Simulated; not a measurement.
# B2Na2P4K4, a composed functional +U: a self-consistent calculation at fixed positions

Program: an electronic-structure code (development build), plane waves with its own PAW datasets. The cell matches entry 8103457 of the Crystallography Open Database, at 1.008 times its volume per atom.

## Input

Lengths are in Å, energies in eV and positions fractional. Keys for the starting density, mixing and convergence are left out.

```yaml
crystal:
  lattice:
    - [0.0, 5.016963, 0.0]
    - [6.298103, -2.508481, 0.0]
    - [-0.063947, 2.508481, -10.400037]
  atoms:
    - { symbol: B, position: [0.5, 0.0, 0.0] }
    - { symbol: Na, position: [0.29713, 0.46063, 0.86637] }
    - { symbol: Na, position: [0.70287, 0.53937, 0.13363] }
    - { symbol: P, position: [0.46684, 0.30779, 0.37411] }
    - { symbol: P, position: [0.53316, 0.69221, 0.62589] }
    - { symbol: K, position: [0.01732, 0.8547, 0.82006] }
    - { symbol: K, position: [0.98268, 0.1453, 0.17994] }
    - { symbol: B, position: [0.5, 0.5, 0.5] }
    - { symbol: P, position: [0.33593, 0.76023, 0.08837] }
    - { symbol: P, position: [0.66407, 0.23977, 0.91163] }
    - { symbol: K, position: [0.17723, 0.7629, 0.40844] }
    - { symbol: K, position: [0.82277, 0.2371, 0.59156] }
kpoints:
  mp_grid: { grid: [4, 3, 2], shift: [0.5, 0.0, 0.0] }
magnetization:
  spin_polarized: false
scf:
  occupations: { method: cold, width: 0.2259 }
  lower_state_search: "off"
hamiltonian:
  pseudopotentials: { kind: paw }
  xc: { exchange: { rpbe: 0.67, b88: 0.33 }, correlation: pbe }
  hubbard:
    projectors: all-electron-ortho-atomic
    sites: [{ species: P, l: p, u_eff: 2.25 }]
basis:
  ecutwfc: 420
```

## Result

- Free energy: -12495.0088 eV per cell, -1041.2507 eV per atom (its zero depends on the PAW datasets)
- Energy extrapolated to zero smearing: -12495.0088 eV per cell
- Valence electrons: 80
- k-points at the start of the run: 12
- Spin: not polarised

Electrons near each atom are the smooth valence density's integral over a sphere (radii in Å: B 1.15, Na 1.40, P 1.39, K 1.40). The spheres may overlap, only waves up to 11 Å⁻¹ are summed, and the values aren't ionic charges.

| Atom | Electrons |
|---|---|
| B 1 | 3.03 |
| Na 2 | 8.27 |
| Na 3 | 8.27 |
| P 4 | 4.74 |
| P 5 | 4.74 |
| K 6 | 7.82 |
| K 7 | 7.82 |
| B 8 | 3.04 |
| P 9 | 4.77 |
| P 10 | 4.77 |
| K 11 | 7.83 |
| K 12 | 7.83 |

Eigenvalues of the Hubbard occupation matrices (for one spin):

- P 4 3p: 0.65 0.75 0.75
- P 5 3p: 0.65 0.75 0.75
- P 9 3p: 0.65 0.75 0.75
- P 10 3p: 0.65 0.75 0.75

Long-wave Fourier components of the smooth valence density, as the integral over the cell of the density times exp(-iG·r), in electrons:

| h k l | d, Å | Re | Im |
|---|---|---|---|
| 0 0 1 | 10.400 | 5.95 | 0.00 |
| 0 1 0 | 6.298 | -7.85 | 0.00 |
| 0 1 -1 | 5.402 | 0.33 | 0.00 |
| 0 1 1 | 5.373 | -1.20 | 0.00 |
| 0 0 2 | 5.200 | 3.01 | 0.00 |
| 1 0 0 | 4.550 | 0.15 | 0.00 |
| 1 -1 1 | 4.550 | 0.15 | 0.00 |
| 1 -1 0 | 4.546 | 0.89 | 0.00 |
| 1 0 1 | 4.546 | 0.89 | 0.00 |
| 0 1 -2 | 4.022 | 1.46 | 0.00 |
| 0 1 2 | 3.998 | -6.84 | 0.00 |
| 1 0 -1 | 3.872 | -2.82 | 0.00 |
| 1 -1 2 | 3.872 | -2.82 | 0.00 |
| 1 0 2 | 3.864 | 11.8 | 0.00 |

This state isn't known to be the ground state.
